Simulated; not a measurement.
# ReO6Ba2In, PBE: a self-consistent calculation at fixed positions

Program: an electronic-structure code (development build), plane waves with its own PAW datasets. The cell is a known structure type with other elements put in, then strained and with its atoms displaced. It was generated, and needn't be a real material.

## Input

Lengths are in Å, energies in eV and positions fractional. Keys for the starting density, mixing and convergence are left out.

```yaml
crystal:
  lattice:
    - [-0.030377, 4.220271, 4.211229]
    - [4.161757, 0.017118, 4.163733]
    - [4.161494, 4.172513, 0.017381]
  atoms:
    - { symbol: Re, position: [0.986865, 0.977161, 0.004429] }
    - { symbol: O, position: [0.776314, 0.220624, 0.222408] }
    - { symbol: O, position: [0.24947, 0.749196, 0.257197] }
    - { symbol: O, position: [0.213409, 0.783857, 0.756218] }
    - { symbol: O, position: [0.727785, 0.25731, 0.790044] }
    - { symbol: O, position: [0.230875, 0.265358, 0.773875] }
    - { symbol: O, position: [0.743892, 0.808432, 0.227681] }
    - { symbol: Ba, position: [0.249258, 0.235374, 0.261794] }
    - { symbol: Ba, position: [0.773579, 0.71054, 0.761226] }
    - { symbol: In, position: [0.503795, 0.541638, 0.481357] }
kpoints:
  mp_grid: { grid: [4, 4, 4], shift: [0.5, 0.5, 0.5] }
magnetization:
  spin_polarized: false
scf:
  occupations: { method: fermi_dirac }
  lower_state_search: "off"
hamiltonian:
  pseudopotentials: { kind: paw }
  xc: pbe
basis:
  ecutwfc: 420
```

## Result

- Free energy: -31773.5247 eV per cell, -3177.3525 eV per atom (its zero depends on the PAW datasets)
- Energy extrapolated to zero smearing: -31773.4051 eV per cell
- Valence electrons: 84
- k-points at the start of the run: 32
- Spin: not polarised

Electrons near each atom are the smooth valence density's integral over a sphere (radii in Å: Re 1.40, O 0.95, Ba 1.40, In 1.40). The spheres may overlap, only waves up to 11 Å⁻¹ are summed, and the values aren't ionic charges.

| Atom | Electrons |
|---|---|
| Re 1 | 14.66 |
| O 2 | 5.69 |
| O 3 | 5.67 |
| O 4 | 5.77 |
| O 5 | 5.67 |
| O 6 | 5.60 |
| O 7 | 5.89 |
| Ba 8 | 7.39 |
| Ba 9 | 7.40 |
| In 10 | 11.64 |

Long-wave Fourier components of the smooth valence density, as its integral over the cell times exp(-iG·r), in electrons:

| h k l | d, Å | Re | Im |
|---|---|---|---|
| 1 0 0 | 4.876 | 4.10 | 1.06 |
| 1 1 1 | 4.829 | 3.40 | 3.64 |
| 0 1 0 | 4.803 | 3.86 | 3.46 |
| 0 0 1 | 4.803 | 5.20 | -1.50 |
| 1 0 1 | 4.187 | 19.2 | 5.65 |
| 1 1 0 | 4.178 | 19.1 | 0.95 |
| 0 1 1 | 4.177 | 19.4 | -5.97 |
| 2 1 1 | 2.981 | 12.7 | 2.49 |
| 1 -1 0 | 2.968 | 12.9 | 1.20 |
| 1 0 -1 | 2.965 | 13.2 | 1.31 |
| 1 1 2 | 2.946 | 13.3 | 0.05 |
| 1 2 1 | 2.943 | 12.8 | 2.56 |
| 0 1 -1 | 2.935 | 12.6 | 0.28 |
| 2 0 1 | 2.542 | 1.50 | 0.89 |

This state isn't known to be the ground state.
